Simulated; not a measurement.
# PSiC2NO2H10, PBE: a self-consistent calculation at fixed positions

Program: an electronic-structure code (development build), plane waves with its own PAW datasets. The system is an isolated atom, molecule or cluster in a periodic box.

## Input

Lengths are in Å, energies in eV and positions fractional. Keys for the starting density, mixing and convergence are left out.

```yaml
crystal:
  lattice:
    - [15.848714, 0.0, 0.0]
    - [0.0, 13.765063, 0.0]
    - [0.0, 0.0, 12.610548]
  atoms:
    - { symbol: P, position: [0.396075077, 0.599390158, 0.368419647] }
    - { symbol: Si, position: [0.351357544, 0.482109174, 0.477317607] }
    - { symbol: C, position: [0.438580883, 0.430357857, 0.570180962] }
    - { symbol: "N", position: [0.511986918, 0.420908216, 0.497771652] }
    - { symbol: O, position: [0.595780914, 0.424438528, 0.562520029] }
    - { symbol: C, position: [0.654059745, 0.456134481, 0.509308898] }
    - { symbol: O, position: [0.513326772, 0.33638755, 0.431736659] }
    - { symbol: H, position: [0.467327255, 0.618872775, 0.420253924] }
    - { symbol: H, position: [0.341736263, 0.66361245, 0.399682633] }
    - { symbol: H, position: [0.292162244, 0.528141194, 0.558331838] }
    - { symbol: H, position: [0.314960278, 0.401661602, 0.424453481] }
    - { symbol: H, position: [0.414049401, 0.363951695, 0.596616204] }
    - { symbol: H, position: [0.459378071, 0.489457776, 0.632815648] }
    - { symbol: H, position: [0.707837756, 0.454898282, 0.565232158] }
    - { symbol: H, position: [0.649522546, 0.534549145, 0.506905717] }
    - { symbol: H, position: [0.660564425, 0.421079573, 0.441850818] }
    - { symbol: H, position: [0.493939913, 0.373557875, 0.367184352] }
kpoints:
  mp_grid: { grid: [1, 1, 1], shift: [0.0, 0.0, 0.0] }
magnetization:
  spin_polarized: false
scf:
  occupations: { method: fermi_dirac }
  lower_state_search: "off"
hamiltonian:
  pseudopotentials: { kind: paw }
  xc: pbe
basis:
  ecutwfc: 420
```

## Result

- Free energy: -3565.0553 eV per cell, -209.7091 eV per atom (its zero depends on the PAW datasets)
- Energy extrapolated to zero smearing: -3565.0553 eV per cell
- Valence electrons: 44
- k-points at the start of the run: 1
- Spin: not polarised

Electrons near each atom are the smooth valence density's integral over a sphere (radii in Å: P 1.39, Si 1.40, C 1.06, N 1.02, O 0.95, H 0.66). The spheres may overlap, only waves up to 11 Å⁻¹ are summed, and the values aren't ionic charges.

| Atom | Electrons |
|---|---|
| P 1 | 5.19 |
| Si 2 | 4.05 |
| C 3 | 4.48 |
| N 4 | 5.27 |
| O 5 | 6.07 |
| C 6 | 5.58 |
| O 7 | 5.86 |
| H 8 | 0.80 |
| H 9 | 0.83 |
| H 10 | 0.70 |
| H 11 | 0.76 |
| H 12 | 0.93 |
| H 13 | 0.76 |
| H 14 | 0.86 |
| H 15 | 0.91 |
| H 16 | 1.03 |
| H 17 | 0.96 |

Long-wave Fourier components of the smooth valence density, as its integral over the cell times exp(-iG·r), in electrons:

| h k l | d, Å | Re | Im |
|---|---|---|---|
| 1 0 0 | 15.849 | -34.0 | -1.04 |
| 0 1 0 | 13.765 | -35.5 | -11.4 |
| 0 0 1 | 12.611 | -38.2 | -2.85 |
| 1 1 0 | 10.393 | 31.0 | 10.6 |
| 1 -1 0 | 10.393 | 22.5 | -10.0 |
| 1 0 1 | 9.868 | 26.0 | 2.02 |
| 1 0 -1 | 9.868 | 32.8 | -2.78 |
| 0 1 1 | 9.298 | 32.9 | 11.8 |
| 0 1 -1 | 9.298 | 29.0 | 10.3 |
| 1 1 1 | 8.020 | -25.2 | -11.0 |
| 1 1 -1 | 8.020 | -28.1 | -7.20 |
| 1 -1 1 | 8.020 | -15.9 | 11.3 |
| 1 -1 -1 | 8.020 | -23.7 | 10.0 |
| 2 0 0 | 7.924 | 13.5 | 0.85 |

This state isn't known to be the ground state.
